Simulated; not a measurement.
# Cu2Dy2Hf2, PBE: a self-consistent calculation at fixed positions

Program: an electronic-structure code (development build), plane waves with its own PAW datasets. The cell is a known structure type with other elements put in, then strained and with its atoms displaced. It was generated, and needn't be a real material.

## Input

Lengths are in Å, energies in eV and positions fractional. Keys for the starting density, mixing and convergence are left out.

```yaml
crystal:
  lattice:
    - [4.260045, 0.064208, 0.07943]
    - [-2.074416, 3.619164, -0.094473]
    - [0.142657, -0.11356, 8.037816]
  atoms:
    - { symbol: Cu, position: [0.343689, 0.689329, 0.247537] }
    - { symbol: Cu, position: [0.643227, 0.304624, 0.753368] }
    - { symbol: Dy, position: [0.994213, 0.004068, 0.00285] }
    - { symbol: Dy, position: [0.999656, 0.994426, 0.490277] }
    - { symbol: Hf, position: [0.343066, 0.667245, 0.74894] }
    - { symbol: Hf, position: [0.666309, 0.330037, 0.252313] }
kpoints:
  mp_grid: { grid: [5, 5, 3], shift: [0.0, 0.0, 0.0] }
magnetization:
  spin_polarized: false
scf:
  occupations: { method: fermi_dirac }
  lower_state_search: "off"
hamiltonian:
  pseudopotentials: { kind: paw }
  xc: pbe
basis:
  ecutwfc: 420
```

## Result

- Free energy: -65894.9083 eV per cell, -10982.4847 eV per atom (its zero depends on the PAW datasets)
- Energy extrapolated to zero smearing: -65894.1537 eV per cell
- Valence electrons: 130
- k-points at the start of the run: 38
- Spin: not polarised

Electrons near each atom are the smooth valence density's integral over a sphere (radii in Å: Cu 1.40, Dy 1.40, Hf 1.40). The spheres may overlap, only waves up to 11 Å⁻¹ are summed, and the values aren't ionic charges.

| Atom | Electrons |
|---|---|
| Cu 1 | 19.01 |
| Cu 2 | 18.98 |
| Dy 3 | 18.00 |
| Dy 4 | 18.00 |
| Hf 5 | 24.18 |
| Hf 6 | 24.23 |

Long-wave Fourier components of the smooth valence density, as its integral over the cell times exp(-iG·r), in electrons:

| h k l | d, Å | Re | Im |
|---|---|---|---|
| 0 0 1 | 8.031 | 0.18 | -1.47 |
| 0 0 2 | 4.016 | -43.2 | 1.81 |
| 1 0 0 | 3.728 | -10.4 | 0.41 |
| 0 1 0 | 3.649 | -1.46 | -0.25 |
| 1 -1 0 | 3.628 | -7.32 | 0.73 |
| 1 0 1 | 3.403 | 6.90 | -2.65 |
| 1 -1 1 | 3.365 | -7.07 | 2.08 |
| 0 1 -1 | 3.360 | 3.82 | 0.02 |
| 1 0 -1 | 3.359 | -7.02 | 3.42 |
| 0 1 1 | 3.285 | -3.60 | -1.57 |
| 1 -1 -1 | 3.250 | 6.55 | 0.58 |
| 1 -1 2 | 2.756 | 56.1 | 0.89 |
| 1 0 2 | 2.756 | 55.8 | 1.41 |
| 0 1 -2 | 2.742 | 47.7 | -0.43 |

This state isn't known to be the ground state.
